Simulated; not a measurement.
# Al2HgS4, a composed functional: a self-consistent calculation at fixed positions

Program: an electronic-structure code (development build), plane waves with its own PAW datasets. The cell is strained, with displaced atoms. It was generated, and needn't be a real material.

## Input

Lengths are in Å, energies in eV and positions fractional. Keys for the starting density, mixing and convergence are left out.

```yaml
crystal:
  lattice:
    - [-0.010144, 5.459854, 0.014351]
    - [5.401453, -0.010144, 0.007477]
    - [2.688666, 2.711441, -5.058727]
  atoms:
    - { symbol: Al, position: [0.508981, 0.551558, 0.977984] }
    - { symbol: Hg, position: [0.032711, 0.981476, 0.01386] }
    - { symbol: Al, position: [0.752618, 0.243871, 0.508219] }
    - { symbol: S, position: [0.448179, 0.420119, 0.687085] }
    - { symbol: S, position: [0.585954, 0.116432, 0.271425] }
    - { symbol: S, position: [0.876436, 0.861053, 0.733558] }
    - { symbol: S, position: [0.161359, 0.607247, 0.239396] }
kpoints:
  mp_grid: { grid: [4, 4, 4], shift: [0.5, 0.5, 0.0] }
magnetization:
  spin_polarized: false
scf:
  occupations: { method: fermi_dirac, width: 0.0142 }
  lower_state_search: "off"
hamiltonian:
  pseudopotentials: { kind: paw }
  xc: { exchange: r2scan, correlation: pbe }
basis:
  ecutwfc: 500
```

## Result

- Free energy: -18536.4591 eV per cell, -2648.0656 eV per atom (its zero depends on the PAW datasets)
- Energy extrapolated to zero smearing: -18536.4591 eV per cell
- Valence electrons: 50
- k-points at the start of the run: 32
- Spin: not polarised

Electrons near each atom are the smooth valence density's integral over a sphere (radii in Å: Al 1.40, Hg 1.40, S 1.32). The spheres may overlap, only waves up to 11 Å⁻¹ are summed, and the values aren't ionic charges.

| Atom | Electrons |
|---|---|
| Al 1 | 2.70 |
| Hg 2 | 18.70 |
| Al 3 | 2.53 |
| S 4 | 5.54 |
| S 5 | 5.36 |
| S 6 | 5.59 |
| S 7 | 5.73 |

Long-wave Fourier components of the smooth valence density, as its integral over the cell times exp(-iG·r), in electrons:

| h k l | d, Å | Re | Im |
|---|---|---|---|
| 0 0 1 | 5.070 | 14.0 | -1.48 |
| 1 0 0 | 4.818 | 12.0 | -1.58 |
| 1 0 1 | 4.797 | 12.8 | -5.81 |
| 0 1 0 | 4.773 | 13.7 | 1.99 |
| 0 1 1 | 4.762 | 13.8 | 2.57 |
| 1 -1 0 | 3.847 | 14.1 | -4.85 |
| 1 1 1 | 3.833 | 14.6 | -1.84 |
| 1 -1 -1 | 3.067 | 11.0 | -13.1 |
| 1 1 0 | 3.066 | 14.8 | 9.01 |
| 1 -1 1 | 3.062 | 12.6 | 6.07 |
| 1 1 2 | 3.049 | 14.2 | -14.3 |
| 1 0 -1 | 2.881 | 14.8 | -2.19 |
| 0 1 -1 | 2.869 | 12.6 | 3.75 |
| 1 0 2 | 2.867 | 10.7 | -4.05 |

This state isn't known to be the ground state.
